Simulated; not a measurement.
# C6N2H6, PBE: a self-consistent calculation at fixed positions

Program: an electronic-structure code (development build), plane waves with its own PAW datasets. The system is an isolated atom, molecule or cluster in a periodic box.

## Input

Lengths are in Å, energies in eV and positions fractional. Keys for the starting density, mixing and convergence are left out.

```yaml
crystal:
  lattice:
    - [13.317141, 0.0, 0.0]
    - [0.0, 12.7289, 0.0]
    - [0.0, 0.0, 13.961848]
  atoms:
    - { symbol: C, position: [0.623689655, 0.505890461, 0.378716786] }
    - { symbol: C, position: [0.604275827, 0.573150622, 0.457967204] }
    - { symbol: C, position: [0.554658646, 0.528898432, 0.538225284] }
    - { symbol: C, position: [0.52386634, 0.425075041, 0.535090972] }
    - { symbol: "N", position: [0.544500318, 0.364476456, 0.459806504] }
    - { symbol: C, position: [0.59587261, 0.401253683, 0.381852164] }
    - { symbol: C, position: [0.466943697, 0.380467291, 0.621725195] }
    - { symbol: "N", position: [0.374077169, 0.373140149, 0.620936031] }
    - { symbol: H, position: [0.665764398, 0.534176267, 0.318801844] }
    - { symbol: H, position: [0.62650183, 0.65031835, 0.460994607] }
    - { symbol: H, position: [0.538957424, 0.576698794, 0.598615467] }
    - { symbol: H, position: [0.609276261, 0.350689507, 0.321984076] }
    - { symbol: H, position: [0.508474108, 0.34968165, 0.681198156] }
    - { symbol: H, position: [0.334235602, 0.402757178, 0.563190833] }
kpoints:
  mp_grid: { grid: [1, 1, 1], shift: [0.0, 0.0, 0.0] }
magnetization:
  spin_polarized: false
scf:
  occupations: { method: fermi_dirac }
  lower_state_search: "off"
hamiltonian:
  pseudopotentials: { kind: paw }
  xc: pbe
basis:
  ecutwfc: 420
```

## Result

- Free energy: -2367.5160 eV per cell, -169.1083 eV per atom (its zero depends on the PAW datasets)
- Energy extrapolated to zero smearing: -2367.5160 eV per cell
- Valence electrons: 40
- k-points at the start of the run: 1
- Spin: not polarised

Electrons near each atom are the smooth valence density's integral over a sphere (radii in Å: C 1.06, N 1.02, H 0.66). The spheres may overlap, only waves up to 11 Å⁻¹ are summed, and the values aren't ionic charges.

| Atom | Electrons |
|---|---|
| C 1 | 4.69 |
| C 2 | 4.65 |
| C 3 | 4.71 |
| C 4 | 4.89 |
| N 5 | 5.43 |
| C 6 | 4.79 |
| C 7 | 4.91 |
| N 8 | 5.43 |
| H 9 | 0.90 |
| H 10 | 0.95 |
| H 11 | 0.91 |
| H 12 | 0.90 |
| H 13 | 0.90 |
| H 14 | 0.92 |

Long-wave Fourier components of the smooth valence density, as its integral over the cell times exp(-iG·r), in electrons:

| h k l | d, Å | Re | Im |
|---|---|---|---|
| 0 0 1 | 13.962 | -32.1 | 0.19 |
| 1 0 0 | 13.317 | -32.8 | 7.69 |
| 0 1 0 | 12.729 | -31.5 | -12.1 |
| 1 0 1 | 9.636 | 35.0 | -7.41 |
| 1 0 -1 | 9.636 | 18.3 | -5.56 |
| 0 1 1 | 9.406 | 28.3 | 9.53 |
| 0 1 -1 | 9.406 | 22.5 | 8.18 |
| 1 1 0 | 9.202 | 23.1 | 3.30 |
| 1 -1 0 | 9.202 | 28.4 | -17.6 |
| 1 1 1 | 7.683 | -27.5 | -4.82 |
| 1 1 -1 | 7.683 | -10.3 | 1.09 |
| 1 -1 1 | 7.683 | -27.5 | 17.1 |
| 1 -1 -1 | 7.683 | -18.8 | 10.3 |
| 0 0 2 | 6.981 | 14.5 | -0.49 |

This state isn't known to be the ground state.
